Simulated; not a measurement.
# Ti4O4Cl4, PBE +U: a self-consistent calculation at fixed positions

Program: an electronic-structure code (development build), plane waves with its own PAW datasets. The cell is a known structure type with other elements put in, at an estimated volume. It was generated, and needn't be a real material.

## Input

Lengths are in Å, energies in eV and positions fractional. Keys for the starting density, mixing and convergence are left out.

```yaml
crystal:
  lattice:
    - [3.77949052, 3.32595249, 0.0]
    - [3.77949052, -3.32595249, 0.0]
    - [0.0, 0.0, 7.71016138]
  atoms:
    - { symbol: Ti, position: [0.25, 0.75, 0.097], spin: 1.0 }
    - { symbol: Ti, position: [0.75, 0.25, 0.097], spin: 1.0 }
    - { symbol: Ti, position: [0.25, 0.25, 0.903], spin: 1.0 }
    - { symbol: Ti, position: [0.75, 0.75, 0.903], spin: 1.0 }
    - { symbol: O, position: [0.0, 0.0, 0.917] }
    - { symbol: O, position: [0.5, 0.5, 0.917] }
    - { symbol: O, position: [0.0, 0.5, 0.083] }
    - { symbol: O, position: [0.5, 0.0, 0.083] }
    - { symbol: Cl, position: [0.0, 0.0, 0.305] }
    - { symbol: Cl, position: [0.5, 0.5, 0.305] }
    - { symbol: Cl, position: [0.0, 0.5, 0.695] }
    - { symbol: Cl, position: [0.5, 0.0, 0.695] }
kpoints:
  mp_grid: { grid: [4, 4, 3], shift: [0.0, 0.0, 0.5] }
magnetization:
  spin_polarized: true
scf:
  occupations: { method: fermi_dirac }
hamiltonian:
  pseudopotentials: { kind: paw }
  xc: pbe
  hubbard:
    projectors: all-electron-ortho-atomic
    sites:
      - { species: Ti, l: d, u_eff: 5.43 }
      - { species: O, l: p, u_eff: 4.51 }
basis:
  ecutwfc: 420
```

## Result

- Free energy: -16580.9407 eV per cell, -1381.7451 eV per atom (its zero depends on the PAW datasets)
- Energy extrapolated to zero smearing: -16580.9407 eV per cell
- Valence electrons: 100
- k-points at the start of the run: 26 (the crystal's symmetry wasn't imposed)
- Spin: collinear
- Total spin moment of the cell: about 0.0 μB

Electrons near each atom are the smooth valence density's integral over a sphere (radii in Å: Ti 1.40, O 0.95, Cl 1.28). The spheres may overlap, only waves up to 11 Å⁻¹ are summed, and the values aren't ionic charges. The spin moments are the program's own, from other spheres that don't overlap.

| Atom | Electrons | Spin moment, μB |
|---|---|---|
| Ti 1 | 11.67 | 0.66 |
| Ti 2 | 11.67 | -0.66 |
| Ti 3 | 11.67 | 0.66 |
| Ti 4 | 11.67 | -0.66 |
| O 5 | 5.94 | 0.00 |
| O 6 | 5.94 | 0.00 |
| O 7 | 5.94 | 0.00 |
| O 8 | 5.94 | 0.00 |
| Cl 9 | 6.37 | 0.00 |
| Cl 10 | 6.37 | 0.00 |
| Cl 11 | 6.37 | 0.00 |
| Cl 12 | 6.37 | 0.00 |

Long-wave Fourier components of the smooth valence density, as its integral over the cell times exp(-iG·r), in electrons:

| h k l | d, Å | Re | Im |
|---|---|---|---|
| 0 0 1 | 7.710 | 46.8 | 0.00 |
| 0 0 2 | 3.855 | 7.43 | 0.00 |
| 1 1 1 | 3.394 | 0.00 | -23.7 |
| 1 1 -1 | 3.394 | 0.00 | 23.7 |
| 1 -1 1 | 3.054 | 0.00 | 12.1 |
| 1 -1 -1 | 3.054 | 0.00 | -12.1 |
| 1 1 2 | 2.699 | 0.00 | -2.88 |
| 1 1 -2 | 2.699 | 0.00 | 2.88 |
| 0 0 3 | 2.570 | 2.87 | 0.00 |
| 1 -1 2 | 2.518 | 0.00 | 43.6 |
| 1 -1 -2 | 2.518 | 0.00 | -43.6 |
| 0 2 0 | 2.497 | 1.65 | 0.00 |
| 2 0 0 | 2.497 | 1.67 | 0.00 |
| 0 2 1 | 2.375 | -9.03 | 0.00 |

This state isn't known to be the ground state.
